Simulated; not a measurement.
# O8B4Ni2, a composed functional: a self-consistent calculation at fixed positions

Program: an electronic-structure code (development build), plane waves with its own PAW datasets. The cell is strained, with displaced atoms. It was generated, and needn't be a real material.

## Input

Lengths are in Å, energies in eV and positions fractional. Keys for the starting density, mixing and convergence are left out.

```yaml
crystal:
  lattice:
    - [4.581938, 2.748511, -0.021695]
    - [4.580685, -2.746414, -0.03525]
    - [1.403891, -0.010004, -4.229933]
  atoms:
    - { symbol: O, position: [0.492935, 0.807345, 0.010957] }
    - { symbol: O, position: [0.200885, 0.496587, 0.520576] }
    - { symbol: O, position: [0.507299, 0.198822, 0.973071] }
    - { symbol: O, position: [0.792746, 0.514011, 0.517089] }
    - { symbol: B, position: [0.909842, 0.711409, 0.400717] }
    - { symbol: B, position: [0.305384, 0.083371, 0.121463] }
    - { symbol: B, position: [0.075489, 0.274683, 0.642851] }
    - { symbol: B, position: [0.702705, 0.938343, 0.860322] }
    - { symbol: Ni, position: [0.355429, 0.637336, 0.735386] }
    - { symbol: Ni, position: [0.655118, 0.347879, 0.284753] }
    - { symbol: O, position: [0.957928, 0.776861, 0.021517] }
    - { symbol: O, position: [0.225553, 0.060162, 0.489433] }
    - { symbol: O, position: [0.060583, 0.216845, 0.96534] }
    - { symbol: O, position: [0.754934, 0.973721, 0.528543] }
kpoints:
  mp_grid: { grid: [4, 4, 4], shift: [0.5, 0.5, 0.0] }
magnetization:
  spin_polarized: false
scf:
  occupations: { method: gaussian, width: 0.0867 }
  lower_state_search: "off"
hamiltonian:
  pseudopotentials: { kind: paw }
  xc: { exchange: rpw86, correlation: lyp }
basis:
  ecutwfc: 420
```

## Result

- Free energy: -16963.1397 eV per cell, -1211.6528 eV per atom (its zero depends on the PAW datasets)
- Energy extrapolated to zero smearing: -16963.1197 eV per cell
- Valence electrons: 96
- k-points at the start of the run: 32
- Spin: not polarised

Electrons near each atom are the smooth valence density's integral over a sphere (radii in Å: O 0.95, B 1.15, Ni 1.38). The spheres may overlap, only waves up to 11 Å⁻¹ are summed, and the values aren't ionic charges.

| Atom | Electrons |
|---|---|
| O 1 | 5.96 |
| O 2 | 5.93 |
| O 3 | 6.07 |
| O 4 | 6.03 |
| B 5 | 4.91 |
| B 6 | 5.18 |
| B 7 | 5.69 |
| B 8 | 5.39 |
| Ni 9 | 17.79 |
| Ni 10 | 17.71 |
| O 11 | 5.90 |
| O 12 | 6.07 |
| O 13 | 6.09 |
| O 14 | 6.09 |

Long-wave Fourier components of the smooth valence density, as its integral over the cell times exp(-iG·r), in electrons:

| h k l | d, Å | Re | Im |
|---|---|---|---|
| 1 0 0 | 4.647 | -12.8 | 0.30 |
| 0 1 0 | 4.638 | -11.3 | -1.93 |
| 1 1 0 | 4.339 | 16.0 | 0.67 |
| 0 0 1 | 4.221 | -4.83 | 3.54 |
| 1 1 1 | 3.671 | -5.27 | -0.41 |
| 0 1 1 | 3.437 | -8.66 | 0.61 |
| 1 0 1 | 3.423 | 17.3 | -2.79 |
| 1 0 -1 | 2.892 | -23.1 | -1.68 |
| 0 1 -1 | 2.880 | 26.6 | 3.04 |
| 1 -1 0 | 2.747 | -4.22 | 0.59 |
| 1 1 -1 | 2.633 | -1.80 | 0.46 |
| 2 1 0 | 2.562 | -19.6 | 0.28 |
| 1 2 0 | 2.558 | -20.6 | -0.53 |
| 1 2 1 | 2.532 | -20.5 | 0.03 |

This state isn't known to be the ground state.
